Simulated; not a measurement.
# P4Cu2Y2, LDA +U: a self-consistent calculation at fixed positions

Program: an electronic-structure code (development build), plane waves with its own PAW datasets. The cell is strained, with displaced atoms. It was generated, and needn't be a real material.

## Input

Lengths are in Å, energies in eV and positions fractional. Keys for the starting density, mixing and convergence are left out.

```yaml
crystal:
  lattice:
    - [2.553802, 2.598428, 0.018674]
    - [2.621112, -2.665019, 0.016311]
    - [-0.06411, -0.004284, -9.630828]
  atoms:
    - { symbol: P, position: [0.341319, 0.2075, 0.000649] }
    - { symbol: P, position: [0.801238, 0.806669, 0.987661] }
    - { symbol: Cu, position: [0.239484, 0.24394, 0.496421] }
    - { symbol: Cu, position: [0.811274, 0.70203, 0.502825] }
    - { symbol: "Y", position: [0.250656, 0.736044, 0.778113] }
    - { symbol: "Y", position: [0.75788, 0.213564, 0.221747] }
    - { symbol: P, position: [0.174394, 0.756389, 0.359084] }
    - { symbol: P, position: [0.722925, 0.247756, 0.654414] }
kpoints:
  mp_grid: { grid: [5, 5, 2], shift: [0.0, 0.0, 0.0] }
magnetization:
  spin_polarized: false
scf:
  occupations: { method: fermi_dirac, width: 0.0109 }
  lower_state_search: "off"
hamiltonian:
  pseudopotentials: { kind: paw }
  xc: lda
  hubbard:
    projectors: all-electron-ortho-atomic
    sites: [{ species: Cu, l: d, u_eff: 1.47 }]
basis:
  ecutwfc: 420
```

## Result

- Free energy: -23512.1910 eV per cell, -2939.0239 eV per atom (its zero depends on the PAW datasets)
- Energy extrapolated to zero smearing: -23512.1904 eV per cell
- Valence electrons: 80
- k-points at the start of the run: 26
- Spin: not polarised

Electrons near each atom are the smooth valence density's integral over a sphere (radii in Å: P 1.39, Cu 1.40, Y 1.40). The spheres may overlap, only waves up to 11 Å⁻¹ are summed, and the values aren't ionic charges.

| Atom | Electrons |
|---|---|
| P 1 | 4.72 |
| P 2 | 4.72 |
| Cu 3 | 19.14 |
| Cu 4 | 19.36 |
| Y 5 | 9.08 |
| Y 6 | 9.07 |
| P 7 | 5.29 |
| P 8 | 4.79 |

Eigenvalues of the Hubbard occupation matrices (for one spin):

- Cu 3 3d: 0.96 0.96 0.97 0.98 0.99
- Cu 4 3d: 0.95 0.96 0.98 0.98 0.99

Long-wave Fourier components of the smooth valence density, as its integral over the cell times exp(-iG·r), in electrons:

| h k l | d, Å | Re | Im |
|---|---|---|---|
| 0 0 1 | 9.630 | -29.7 | 0.49 |
| 0 0 2 | 4.815 | 23.7 | 0.82 |
| 0 1 0 | 3.737 | -1.44 | -0.61 |
| 1 0 0 | 3.643 | 7.45 | -0.63 |
| 0 1 -1 | 3.495 | 14.4 | 2.52 |
| 0 1 1 | 3.474 | -3.34 | -1.51 |
| 1 0 -1 | 3.419 | -15.4 | 2.73 |
| 1 0 1 | 3.396 | -0.14 | 0.00 |
| 0 0 3 | 3.210 | -28.0 | -0.35 |
| 0 1 -2 | 2.965 | 2.65 | -0.29 |
| 0 1 2 | 2.940 | -9.38 | -0.81 |
| 1 0 -2 | 2.920 | -1.74 | -2.12 |
| 1 0 2 | 2.891 | 13.0 | -0.23 |
| 1 -1 0 | 2.631 | 15.3 | -8.54 |

This state isn't known to be the ground state.
